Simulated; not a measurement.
# FO2Si, r2SCAN: a self-consistent calculation at fixed positions

Program: an electronic-structure code (development build), plane waves with its own PAW datasets. The cell is a known structure type with other elements put in, at an estimated volume. It was generated, and needn't be a real material.

## Input

Lengths are in Å, energies in eV and positions fractional. Keys for the starting density, mixing and convergence are left out.

```yaml
crystal:
  lattice:
    - [2.877578, 0.0, 0.0]
    - [-1.438789, 2.492058, 0.0]
    - [0.0, -1.661369, 4.808968]
  atoms:
    - { symbol: F, position: [0.0, 0.0, 0.0] }
    - { symbol: O, position: [0.234, 0.468, 0.702] }
    - { symbol: O, position: [0.766, 0.532, 0.298] }
    - { symbol: Si, position: [0.5, 0.0, 0.5] }
kpoints:
  mp_grid: { grid: [7, 8, 4], shift: [0.5, 0.5, 0.0] }
magnetization:
  spin_polarized: false
scf:
  occupations: { method: fermi_dirac }
  lower_state_search: "off"
hamiltonian:
  pseudopotentials: { kind: paw }
  xc: r2scan
basis:
  ecutwfc: 500
```

## Result

- Free energy: -2582.7928 eV per cell, -645.6982 eV per atom (its zero depends on the PAW datasets)
- Energy extrapolated to zero smearing: -2582.7359 eV per cell
- Valence electrons: 23
- k-points at the start of the run: 112
- Spin: not polarised

Electrons near each atom are the smooth valence density's integral over a sphere (radii in Å: F 0.96, O 0.95, Si 1.40). The spheres may overlap, only waves up to 11 Å⁻¹ are summed, and the values aren't ionic charges.

| Atom | Electrons |
|---|---|
| F 1 | 6.56 |
| O 2 | 5.71 |
| O 3 | 5.71 |
| Si 4 | 4.56 |

Long-wave Fourier components of the smooth valence density, as its integral over the cell times exp(-iG·r), in electrons:

| h k l | d, Å | Re | Im |
|---|---|---|---|
| 0 0 1 | 4.809 | 1.12 | 0.00 |
| 1 0 0 | 2.456 | 5.20 | 0.00 |
| 1 -1 0 | 2.456 | 5.20 | 0.00 |
| 0 1 -1 | 2.456 | 5.20 | 0.00 |
| 0 0 2 | 2.405 | -0.87 | 0.00 |
| 0 1 0 | 2.356 | -2.25 | 0.00 |
| 1 0 -1 | 2.356 | -2.24 | 0.00 |
| 1 -1 1 | 2.356 | -2.24 | 0.00 |
| 1 0 1 | 2.050 | 9.85 | 0.00 |
| 1 -1 -1 | 2.050 | 9.85 | 0.00 |
| 0 1 -2 | 2.050 | 9.85 | 0.00 |
| 1 0 -2 | 1.886 | 6.48 | 0.00 |
| 1 -1 2 | 1.886 | 6.48 | 0.00 |
| 0 1 1 | 1.886 | 6.48 | 0.00 |

This state isn't known to be the ground state.
